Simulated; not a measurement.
# LuSb, a composed functional: a self-consistent calculation at fixed positions

Program: an electronic-structure code (development build), plane waves with its own PAW datasets. The cell is a known structure type with other elements put in, at an estimated volume. It was generated, and needn't be a real material.

## Input

Lengths are in Å, energies in eV and positions fractional. Keys for the starting density, mixing and convergence are left out.

```yaml
crystal:
  lattice:
    - [0.0, 3.081308, 3.081308]
    - [3.081308, 0.0, 3.081308]
    - [3.081308, 3.081308, 0.0]
  atoms:
    - { symbol: Lu, position: [0.0, 0.0, 0.0] }
    - { symbol: Sb, position: [0.5, 0.5, 0.5] }
kpoints:
  mp_grid: { grid: [5, 5, 5], shift: [0.0, 0.0, 0.0] }
magnetization:
  spin_polarized: false
scf:
  occupations: { method: fermi_dirac }
  lower_state_search: "off"
hamiltonian:
  pseudopotentials: { kind: paw }
  xc: { exchange: { rpw86: 0.68, b88: 0.32 }, correlation: lyp }
basis:
  ecutwfc: 420
```

## Result

- Free energy: -21303.5481 eV per cell, -10651.7741 eV per atom (its zero depends on the PAW datasets)
- Energy extrapolated to zero smearing: -21303.5433 eV per cell
- Valence electrons: 40
- k-points at the start of the run: 10
- Spin: not polarised

Electrons near each atom are the smooth valence density's integral over a sphere (radii in Å: Lu 1.40, Sb 1.40). The spheres may overlap, only waves up to 11 Å⁻¹ are summed, and the values aren't ionic charges.

| Atom | Electrons |
|---|---|
| Lu 1 | 22.82 |
| Sb 2 | 13.39 |

Long-wave Fourier components of the smooth valence density, as its integral over the cell times exp(-iG·r), in electrons:

| h k l | d, Å | Re | Im |
|---|---|---|---|
| 1 1 1 | 3.558 | 8.49 | 0.00 |
| 0 0 1 | 3.558 | 8.49 | 0.00 |
| 0 1 0 | 3.558 | 8.49 | 0.00 |
| 1 0 0 | 3.558 | 8.49 | 0.00 |
| 0 1 1 | 3.081 | 26.5 | 0.00 |
| 1 0 1 | 3.081 | 26.5 | 0.00 |
| 1 1 0 | 3.081 | 26.5 | 0.00 |
| 1 1 2 | 2.179 | 20.0 | 0.00 |
| 1 -1 0 | 2.179 | 20.0 | 0.00 |
| 0 1 -1 | 2.179 | 20.0 | 0.00 |
| 1 0 -1 | 2.179 | 20.0 | 0.00 |
| 1 2 1 | 2.179 | 20.0 | 0.00 |
| 2 1 1 | 2.179 | 20.0 | 0.00 |
| 1 -1 1 | 1.858 | 6.36 | 0.00 |

This state isn't known to be the ground state.
